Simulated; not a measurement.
# Na2Fe2Mn2, r2SCANh: a self-consistent calculation at fixed positions

Program: an electronic-structure code (development build), plane waves with its own PAW datasets. The cell is a known structure type with other elements put in, then strained and with its atoms displaced. It was generated, and needn't be a real material.

## Input

Lengths are in Å, energies in eV and positions fractional. Keys for the starting density, mixing and convergence are left out.

```yaml
crystal:
  lattice:
    - [3.776654, -0.009702, -0.004141]
    - [-0.009702, 3.766695, 0.000264]
    - [-0.007264, 0.000464, 6.618551]
  atoms:
    - { symbol: Na, position: [0.959115, 0.551671, 0.668212] }
    - { symbol: Na, position: [0.516739, 0.019446, 0.330822] }
    - { symbol: Fe, position: [0.969172, 0.492583, 0.200201] }
    - { symbol: Fe, position: [0.476544, 0.040591, 0.804847] }
    - { symbol: Mn, position: [0.989088, 0.01329, 0.999971] }
    - { symbol: Mn, position: [0.559456, 0.533693, 0.994986] }
kpoints:
  mp_grid: { grid: [3, 3, 2], shift: [0, 0, 0] }
magnetization:
  spin_polarized: false
scf:
  occupations: { method: fermi_dirac }
hamiltonian:
  pseudopotentials: { kind: paw }
  xc: r2scanh
basis:
  ecutwfc: 500
```

## Result

The hybrid ran on the mesh above. Its free energy and density were then corrected to a 5×5×3 mesh, by adding the change that an r2SCAN run showed between the two meshes.

- Free energy: -19742.8110 eV per cell, -3290.4685 eV per atom (its zero depends on the PAW datasets)
- Valence electrons: 80
- k-points at the start of the run: 10
- Spin: not polarised

Electrons near each atom are the smooth valence density's integral over a sphere (radii in Å: Na 1.40, Fe 1.40, Mn 1.40). The spheres may overlap, only waves up to 11 Å⁻¹ are summed, and the values aren't ionic charges.

| Atom | Electrons |
|---|---|
| Na 1 | 8.54 |
| Na 2 | 8.53 |
| Fe 3 | 16.09 |
| Fe 4 | 16.01 |
| Mn 5 | 15.02 |
| Mn 6 | 15.16 |

Long-wave Fourier components of the smooth valence density, as its integral over the cell times exp(-iG·r), in electrons:

| h k l | d, Å | Re | Im |
|---|---|---|---|
| 0 0 1 | 6.619 | 29.1 | 0.27 |
| 1 0 0 | 3.777 | 0.48 | 8.39 |
| 0 1 0 | 3.767 | 0.13 | -0.90 |
| 0 0 2 | 3.309 | -4.37 | 1.26 |
| 1 0 -1 | 3.283 | -2.45 | 14.5 |
| 1 0 1 | 3.277 | 3.29 | -7.18 |
| 0 1 1 | 3.274 | -0.09 | 9.81 |
| 0 1 -1 | 3.273 | 0.76 | -10.7 |
| 1 -1 0 | 2.674 | -12.9 | -9.42 |
| 1 1 0 | 2.660 | -15.7 | -5.05 |
| 1 0 -2 | 2.492 | -2.19 | 25.6 |
| 0 1 2 | 2.486 | 4.21 | 24.8 |
| 1 0 2 | 2.486 | 3.12 | -20.8 |
| 0 1 -2 | 2.486 | -2.95 | -19.1 |

This state isn't known to be the ground state.
